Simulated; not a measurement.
# Li3Sn, r2SCAN0: a self-consistent calculation at fixed positions

Program: an electronic-structure code (development build), plane waves with its own PAW datasets. The cell is a known structure type with other elements put in, at an estimated volume. It was generated, and needn't be a real material.

## Input

Lengths are in Å, energies in eV and positions fractional. Keys for the starting density, mixing and convergence are left out.

```yaml
crystal:
  lattice:
    - [0.0, 3.266564, 3.266564]
    - [3.266564, 0.0, 3.266564]
    - [3.266564, 3.266564, 0.0]
  atoms:
    - { symbol: Li, position: [0.25, 0.25, 0.25] }
    - { symbol: Li, position: [0.75, 0.75, 0.75] }
    - { symbol: Sn, position: [0.0, 0.0, 0.0] }
    - { symbol: Li, position: [0.5, 0.5, 0.5] }
kpoints:
  mp_grid: { grid: [3, 3, 3], shift: [0, 0, 0] }
magnetization:
  spin_polarized: false
scf:
  occupations: { method: fermi_dirac }
hamiltonian:
  pseudopotentials: { kind: paw }
  xc: r2scan0
basis:
  ecutwfc: 500
```

## Result

The hybrid ran on the mesh above. Its free energy and density were then corrected to a 5×5×5 mesh, by adding the change that an r2SCAN run showed between the two meshes.

- Free energy: -6655.4930 eV per cell, -1663.8733 eV per atom (its zero depends on the PAW datasets)
- Valence electrons: 23
- k-points at the start of the run: 4
- Spin: not polarised

Electrons near each atom are the smooth valence density's integral over a sphere (radii in Å: Li 1.40, Sn 1.40). The spheres may overlap, only waves up to 11 Å⁻¹ are summed, and the values aren't ionic charges.

| Atom | Electrons |
|---|---|
| Li 1 | 2.76 |
| Li 2 | 2.76 |
| Sn 3 | 12.29 |
| Li 4 | 2.55 |

Long-wave Fourier components of the smooth valence density, as its integral over the cell times exp(-iG·r), in electrons:

| h k l | d, Å | Re | Im |
|---|---|---|---|
| 0 0 1 | 3.772 | 7.67 | 0.00 |
| 0 1 0 | 3.772 | 7.67 | 0.00 |
| 1 0 0 | 3.772 | 7.67 | 0.00 |
| 1 1 1 | 3.772 | 7.67 | 0.00 |
| 0 1 1 | 3.267 | 6.76 | 0.00 |
| 1 0 1 | 3.267 | 6.76 | 0.00 |
| 1 1 0 | 3.267 | 6.76 | 0.00 |
| 0 1 -1 | 2.310 | 11.0 | 0.00 |
| 1 0 -1 | 2.310 | 11.0 | 0.00 |
| 1 1 2 | 2.310 | 11.0 | 0.00 |
| 1 2 1 | 2.310 | 11.0 | 0.00 |
| 1 -1 0 | 2.310 | 11.0 | 0.00 |
| 2 1 1 | 2.310 | 11.0 | 0.00 |
| 0 1 2 | 1.970 | 3.59 | 0.00 |

This state isn't known to be the ground state.
